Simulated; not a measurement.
# Sr4Co4O11, a composed functional: a self-consistent calculation at fixed positions

Program: an electronic-structure code (development build), plane waves with its own PAW datasets. The cell is a crystal's, with a point defect. It was generated, and needn't be a real material.

## Input

Lengths are in Å, energies in eV and positions fractional. Keys for the starting density, mixing and convergence are left out.

```yaml
crystal:
  lattice:
    - [3.765845, 3.820862, -3.766838]
    - [-3.823817, 3.838918, 3.726921]
    - [3.85466, -0.048945, 3.806709]
  atoms:
    - { symbol: Sr, position: [0.987095, 0.02846, 0.004855] }
    - { symbol: Sr, position: [0.505656, 0.494913, 0.9885] }
    - { symbol: Sr, position: [0.708812, 0.215424, 0.515642] }
    - { symbol: Sr, position: [0.254761, 0.738804, 0.509917] }
    - { symbol: Co, position: [0.255807, 0.240955, 0.512015], spin: 3.0 }
    - { symbol: Co, position: [0.754978, 0.729159, 0.485041], spin: 3.0 }
    - { symbol: Co, position: [0.49769, 0.997883, 0.999556], spin: 3.0 }
    - { symbol: Co, position: [0.998683, 0.524938, 0.958545], spin: 3.0 }
    - { symbol: O, position: [0.377256, 0.137403, 0.249785] }
    - { symbol: O, position: [0.874001, 0.626997, 0.255475] }
    - { symbol: O, position: [0.632873, 0.880032, 0.735388] }
    - { symbol: O, position: [0.398431, 0.123323, 0.79382] }
    - { symbol: O, position: [0.857308, 0.626327, 0.750039] }
    - { symbol: O, position: [0.133988, 0.378796, 0.240192] }
    - { symbol: O, position: [0.638032, 0.867208, 0.270618] }
    - { symbol: O, position: [0.98957, 0.000213, 0.516735] }
    - { symbol: O, position: [0.508075, 0.466519, 0.506745] }
    - { symbol: O, position: [0.740778, 0.257076, 0.000636] }
    - { symbol: O, position: [0.248494, 0.73163, 0.988305] }
kpoints:
  mp_grid: { grid: [3, 3, 4], shift: [0.5, 0.0, 0.5] }
magnetization:
  spin_polarized: true
scf:
  occupations: { method: fermi_dirac }
hamiltonian:
  pseudopotentials: { kind: paw }
  xc:
    exchange: { pbe: { weight: 1.0, kappa: 0.954, mu: 0.2369 } }
    correlation: pbesol
basis:
  ecutwfc: 420
```

## Result

- Free energy: -41093.0351 eV per cell, -2162.7913 eV per atom (its zero depends on the PAW datasets)
- Energy extrapolated to zero smearing: -41092.8350 eV per cell
- Valence electrons: 174
- k-points at the start of the run: 18
- Spin: collinear
- Total spin moment of the cell: about 9.1 μB

Electrons near each atom are the smooth valence density's integral over a sphere (radii in Å: Sr 1.40, Co 1.39, O 0.95). The spheres may overlap, only waves up to 11 Å⁻¹ are summed, and the values aren't ionic charges. The spin moments are the program's own, from other spheres that don't overlap.

| Atom | Electrons | Spin moment, μB |
|---|---|---|
| Sr 1 | 8.10 | 0.00 |
| Sr 2 | 8.15 | 0.01 |
| Sr 3 | 8.23 | 0.01 |
| Sr 4 | 8.07 | 0.00 |
| Co 5 | 17.29 | 2.00 |
| Co 6 | 18.41 | 1.21 |
| Co 7 | 18.06 | 1.24 |
| Co 8 | 17.65 | 1.81 |
| O 9 | 5.69 | 0.15 |
| O 10 | 5.71 | 0.26 |
| O 11 | 5.68 | 0.15 |
| O 12 | 5.80 | 0.16 |
| O 13 | 5.77 | 0.23 |
| O 14 | 5.59 | 0.10 |
| O 15 | 5.70 | 0.13 |
| O 16 | 5.64 | 0.17 |
| O 17 | 5.70 | 0.17 |
| O 18 | 5.67 | 0.10 |
| O 19 | 5.70 | 0.21 |

Long-wave Fourier components of the smooth valence density, as its integral over the cell times exp(-iG·r), in electrons:

| h k l | d, Å | Re | Im |
|---|---|---|---|
| 0 1 0 | 6.230 | 2.99 | 3.68 |
| 1 0 0 | 6.212 | -7.51 | 6.74 |
| 0 0 1 | 5.416 | 0.11 | 0.54 |
| 1 -1 0 | 5.332 | 0.81 | -10.9 |
| 0 1 -1 | 4.133 | 1.99 | -0.88 |
| 1 0 -1 | 4.097 | 3.27 | -0.43 |
| 1 0 1 | 4.068 | -1.49 | -3.10 |
| 0 1 1 | 4.044 | -2.39 | 0.65 |
| 1 1 0 | 3.829 | -46.6 | 5.90 |
| 1 -1 1 | 3.824 | -45.3 | -4.35 |
| 1 -1 -1 | 3.776 | -55.8 | 6.45 |
| 1 -2 0 | 3.228 | 2.52 | 11.8 |
| 2 -1 0 | 3.221 | 2.01 | 1.23 |
| 1 1 -1 | 3.154 | 1.12 | -4.03 |

This state isn't known to be the ground state.
